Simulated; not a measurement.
# As4Ca2SZn3, r2SCAN: a self-consistent calculation at fixed positions

Program: an electronic-structure code (development build), plane waves with its own PAW datasets. The cell is a crystal's, with a point defect. It was generated, and needn't be a real material.

## Input

Lengths are in Å, energies in eV and positions fractional. Keys for the starting density, mixing and convergence are left out.

```yaml
crystal:
  lattice:
    - [6.330993, 3.586083, -0.038455]
    - [-2.166731, 3.683772, -0.005192]
    - [-0.028012, -0.02627, 7.196855]
  atoms:
    - { symbol: As, position: [0.150657, 0.507038, 0.255081] }
    - { symbol: As, position: [0.609837, 0.060695, 0.294889] }
    - { symbol: As, position: [0.341347, 0.90762, 0.800029] }
    - { symbol: As, position: [0.83339, 0.485727, 0.708881] }
    - { symbol: Ca, position: [0.986643, 0.985114, 0.023285] }
    - { symbol: Ca, position: [0.459404, 0.497998, 0.042027] }
    - { symbol: S, position: [0.138864, 0.525015, 0.657115] }
    - { symbol: Zn, position: [0.641715, 0.081281, 0.654791] }
    - { symbol: Zn, position: [0.343221, 0.031276, 0.344837] }
    - { symbol: Zn, position: [0.828, 0.447674, 0.346408] }
kpoints:
  mp_grid: { grid: [3, 4, 3], shift: [0.0, 0.0, 0.0] }
magnetization:
  spin_polarized: false
scf:
  occupations: { method: cold, width: 0.0972 }
  lower_state_search: "off"
hamiltonian:
  pseudopotentials: { kind: paw }
  xc: r2scan
basis:
  ecutwfc: 500
```

## Result

- Free energy: -33986.6776 eV per cell, -3398.6678 eV per atom (its zero depends on the PAW datasets)
- Energy extrapolated to zero smearing: -33986.6770 eV per cell
- Valence electrons: 122
- k-points at the start of the run: 19
- Spin: not polarised

Electrons near each atom are the smooth valence density's integral over a sphere (radii in Å: As 1.40, Ca 1.40, S 1.32, Zn 1.40). The spheres may overlap, only waves up to 11 Å⁻¹ are summed, and the values aren't ionic charges.

| Atom | Electrons |
|---|---|
| As 1 | 14.24 |
| As 2 | 14.68 |
| As 3 | 14.14 |
| As 4 | 14.29 |
| Ca 5 | 8.36 |
| Ca 6 | 8.57 |
| S 7 | 5.27 |
| Zn 8 | 11.35 |
| Zn 9 | 11.68 |
| Zn 10 | 11.34 |

Long-wave Fourier components of the smooth valence density, as its integral over the cell times exp(-iG·r), in electrons:

| h k l | d, Å | Re | Im |
|---|---|---|---|
| 1 0 0 | 7.275 | -7.56 | 1.58 |
| 0 0 1 | 7.197 | -8.22 | -8.95 |
| 1 0 -1 | 5.143 | 8.49 | -12.7 |
| 1 0 1 | 5.090 | -5.30 | -12.3 |
| 0 1 0 | 4.273 | 2.09 | -7.11 |
| 1 -1 0 | 3.711 | -43.7 | -9.15 |
| 0 1 -1 | 3.678 | 9.61 | 5.20 |
| 0 1 1 | 3.670 | -8.63 | 12.5 |
| 1 1 0 | 3.659 | -15.2 | -2.87 |
| 2 0 0 | 3.637 | -11.0 | 6.17 |
| 0 0 2 | 3.598 | -39.3 | 8.21 |
| 1 -1 -1 | 3.303 | 16.1 | 7.87 |
| 1 -1 1 | 3.294 | 32.8 | 4.59 |
| 1 1 -1 | 3.271 | 3.56 | -7.00 |

This state isn't known to be the ground state.
